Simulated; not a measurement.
# Ge2Lu2Au2, PBE: a self-consistent calculation at fixed positions

Program: an electronic-structure code (development build), plane waves with its own PAW datasets. The cell is strained, with displaced atoms. It was generated, and needn't be a real material.

## Input

Lengths are in Å, energies in eV and positions fractional. Keys for the starting density, mixing and convergence are left out.

```yaml
crystal:
  lattice:
    - [4.441561, -0.030236, 0.00462]
    - [-2.246966, 3.768744, -0.016545]
    - [0.007507, -0.026712, 7.100029]
  atoms:
    - { symbol: Ge, position: [0.338298, 0.692947, 0.30033] }
    - { symbol: Ge, position: [0.668092, 0.297792, 0.738165] }
    - { symbol: Lu, position: [0.058223, 0.930987, 0.990244] }
    - { symbol: Lu, position: [0.018512, 0.969025, 0.500667] }
    - { symbol: Au, position: [0.332603, 0.669787, 0.722961] }
    - { symbol: Au, position: [0.645387, 0.333448, 0.229135] }
kpoints:
  mp_grid: { grid: [5, 5, 3], shift: [0.5, 0.0, 0.0] }
magnetization:
  spin_polarized: false
scf:
  occupations: { method: fermi_dirac }
  lower_state_search: "off"
hamiltonian:
  pseudopotentials: { kind: paw }
  xc: pbe
basis:
  ecutwfc: 420
```

## Result

- Free energy: -64356.6895 eV per cell, -10726.1149 eV per atom (its zero depends on the PAW datasets)
- Energy extrapolated to zero smearing: -64356.6645 eV per cell
- Valence electrons: 116
- k-points at the start of the run: 38
- Spin: not polarised

Electrons near each atom are the smooth valence density's integral over a sphere (radii in Å: Ge 1.40, Lu 1.40, Au 1.40). The spheres may overlap, only waves up to 11 Å⁻¹ are summed, and the values aren't ionic charges.

| Atom | Electrons |
|---|---|
| Ge 1 | 13.22 |
| Ge 2 | 13.28 |
| Lu 3 | 22.87 |
| Lu 4 | 22.99 |
| Au 5 | 18.15 |
| Au 6 | 18.07 |

Long-wave Fourier components of the smooth valence density, as the integral over the cell of the density times exp(-iG·r), in electrons:

| h k l | d, Å | Re | Im |
|---|---|---|---|
| 0 0 1 | 7.100 | -5.69 | 1.99 |
| 1 -1 0 | 3.846 | 5.12 | -20.3 |
| 1 0 0 | 3.800 | 10.7 | -10.0 |
| 0 1 0 | 3.753 | 15.6 | 11.7 |
| 0 0 2 | 3.550 | -6.97 | -1.03 |
| 1 -1 1 | 3.389 | -8.30 | -14.9 |
| 1 -1 -1 | 3.373 | 4.80 | -10.9 |
| 1 0 -1 | 3.353 | -3.21 | -1.82 |
| 1 0 1 | 3.347 | 5.07 | 3.61 |
| 0 1 -1 | 3.329 | 3.62 | -3.27 |
| 0 1 1 | 3.308 | -3.32 | 0.22 |
| 1 -1 2 | 2.616 | 41.6 | -12.7 |
| 1 -1 -2 | 2.601 | 48.0 | -15.9 |
| 1 0 -2 | 2.597 | 43.3 | -11.1 |

This state isn't known to be the ground state.
